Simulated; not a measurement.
# B4Pb2In2Ti4Sn2, PBE: a self-consistent calculation at fixed positions

Program: an electronic-structure code (development build), plane waves with its own PAW datasets. The cell is a stack of two films. It was generated, and needn't be a real material.

## Input

Lengths are in Å, energies in eV and positions fractional. Keys for the starting density, mixing and convergence are left out.

```yaml
crystal:
  lattice:
    - [4.907969, 0.012776, -0.002402]
    - [-0.470902, 5.491748, -0.007151]
    - [-0.004618, -0.012942, 9.572644]
  atoms:
    - { symbol: B, position: [0.702056, 0.619244, 0.341849] }
    - { symbol: B, position: [0.262825, 0.112562, 0.345483] }
    - { symbol: B, position: [0.010067, 0.361899, 0.148225] }
    - { symbol: B, position: [0.429796, 0.841637, 0.209803] }
    - { symbol: Pb, position: [0.947979, 0.827737, 0.11602] }
    - { symbol: Pb, position: [0.466685, 0.361358, 0.125489] }
    - { symbol: In, position: [0.199071, 0.632974, 0.390061] }
    - { symbol: In, position: [0.757884, 0.106365, 0.374518] }
    - { symbol: Ti, position: [0.380186, 0.860147, 0.79612] }
    - { symbol: Ti, position: [0.817283, 0.346369, 0.632003] }
    - { symbol: Sn, position: [0.31333, 0.346497, 0.762577] }
    - { symbol: Sn, position: [0.894458, 0.863871, 0.625475] }
    - { symbol: Ti, position: [0.835261, 0.102603, 0.88739] }
    - { symbol: Ti, position: [0.787937, 0.595695, 0.904047] }
kpoints:
  mp_grid: { grid: [4, 4, 2], shift: [0.5, 0.5, 0.5] }
magnetization:
  spin_polarized: false
scf:
  occupations: { method: fermi_dirac }
  lower_state_search: "off"
hamiltonian:
  pseudopotentials: { kind: paw }
  xc: pbe
basis:
  ecutwfc: 420
```

## Result

- Free energy: -57666.0370 eV per cell, -4119.0026 eV per atom (its zero depends on the PAW datasets)
- Energy extrapolated to zero smearing: -57665.8543 eV per cell
- Valence electrons: 142
- k-points at the start of the run: 16
- Spin: not polarised

Electrons near each atom are the smooth valence density's integral over a sphere (radii in Å: B 1.15, Pb 1.40, In 1.40, Ti 1.40, Sn 1.40). The spheres may overlap, only waves up to 11 Å⁻¹ are summed, and the values aren't ionic charges.

| Atom | Electrons |
|---|---|
| B 1 | 2.40 |
| B 2 | 2.38 |
| B 3 | 2.46 |
| B 4 | 2.51 |
| Pb 5 | 12.26 |
| Pb 6 | 12.19 |
| In 7 | 11.54 |
| In 8 | 11.60 |
| Ti 9 | 10.81 |
| Ti 10 | 10.89 |
| Sn 11 | 12.47 |
| Sn 12 | 12.43 |
| Ti 13 | 10.98 |
| Ti 14 | 11.04 |

Long-wave Fourier components of the smooth valence density, as its integral over the cell times exp(-iG·r), in electrons:

| h k l | d, Å | Re | Im |
|---|---|---|---|
| 0 0 1 | 9.573 | 5.47 | 11.6 |
| 0 1 0 | 5.493 | 0.52 | 1.21 |
| 1 0 0 | 4.891 | 11.4 | 17.2 |
| 0 0 2 | 4.786 | -16.1 | 4.94 |
| 0 1 -1 | 4.770 | -6.79 | -1.01 |
| 0 1 1 | 4.759 | 0.97 | 1.79 |
| 1 0 -1 | 4.358 | -1.85 | 0.03 |
| 1 0 1 | 4.353 | -11.3 | 3.23 |
| 1 -1 0 | 3.813 | 4.89 | -0.72 |
| 0 1 -2 | 3.613 | 0.79 | 0.96 |
| 0 1 2 | 3.604 | -3.24 | 9.18 |
| 1 -1 1 | 3.544 | 14.0 | -8.41 |
| 1 -1 -1 | 3.541 | 18.0 | -13.5 |
| 1 1 0 | 3.511 | 13.7 | 24.1 |

This state isn't known to be the ground state.
